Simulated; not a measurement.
# As2CaAg2, ωPBEh: a self-consistent calculation at fixed positions

Program: an electronic-structure code (development build), plane waves with its own PAW datasets. The cell is a known structure type with other elements put in, then strained and with its atoms displaced. It was generated, and needn't be a real material.

## Input

Lengths are in Å, energies in eV and positions fractional. Keys for the starting density, mixing and convergence are left out.

```yaml
crystal:
  lattice:
    - [4.267819, 0.030795, -0.067156]
    - [-2.10724, 3.730574, 0.015315]
    - [-0.113111, -0.035519, 7.479853]
  atoms:
    - { symbol: As, position: [0.349063, 0.684566, 0.271783] }
    - { symbol: As, position: [0.719608, 0.357452, 0.747504] }
    - { symbol: Ca, position: [0.982526, 0.96761, 0.994389] }
    - { symbol: Ag, position: [0.33873, 0.671201, 0.635867] }
    - { symbol: Ag, position: [0.62393, 0.280579, 0.369935] }
kpoints:
  mp_grid: { grid: [3, 3, 2], shift: [0, 0, 0] }
magnetization:
  spin_polarized: false
scf:
  occupations: { method: fermi_dirac, width: 0.1085 }
hamiltonian:
  pseudopotentials: { kind: paw }
  xc: wpbeh
basis:
  ecutwfc: 420
```

## Result

The hybrid ran on the mesh above. Its free energy and density were then corrected to a 5×5×3 mesh, by adding the change that a PBE run showed between the two meshes.

- Free energy: -26716.2213 eV per cell, -5343.2443 eV per atom (its zero depends on the PAW datasets)
- Valence electrons: 78
- k-points at the start of the run: 10
- Spin: not polarised

Electrons near each atom are the smooth valence density's integral over a sphere (radii in Å: As 1.40, Ca 1.40, Ag 1.40). The spheres may overlap, only waves up to 11 Å⁻¹ are summed, and the values aren't ionic charges.

| Atom | Electrons |
|---|---|
| As 1 | 14.11 |
| As 2 | 14.07 |
| Ca 3 | 8.34 |
| Ag 4 | 18.13 |
| Ag 5 | 18.17 |

Long-wave Fourier components of the smooth valence density, as its integral over the cell times exp(-iG·r), in electrons:

| h k l | d, Å | Re | Im |
|---|---|---|---|
| 0 0 1 | 7.477 | -17.1 | 0.89 |
| 0 1 0 | 3.746 | -14.9 | 1.41 |
| 0 0 2 | 3.739 | -18.8 | 3.29 |
| 1 0 0 | 3.730 | -20.2 | 0.56 |
| 1 -1 0 | 3.685 | -21.8 | 1.01 |
| 1 0 -1 | 3.380 | 21.9 | -3.27 |
| 0 1 -1 | 3.361 | 13.2 | 6.55 |
| 0 1 1 | 3.337 | 11.9 | -3.94 |
| 1 -1 -1 | 3.334 | 16.1 | -0.83 |
| 1 0 1 | 3.296 | 14.4 | 8.73 |
| 1 -1 1 | 3.277 | 16.3 | -2.57 |
| 1 0 -2 | 2.683 | 29.0 | 2.72 |
| 0 1 -2 | 2.658 | -3.63 | -3.35 |
| 1 -1 -2 | 2.654 | -0.45 | -0.37 |

This state isn't known to be the ground state.
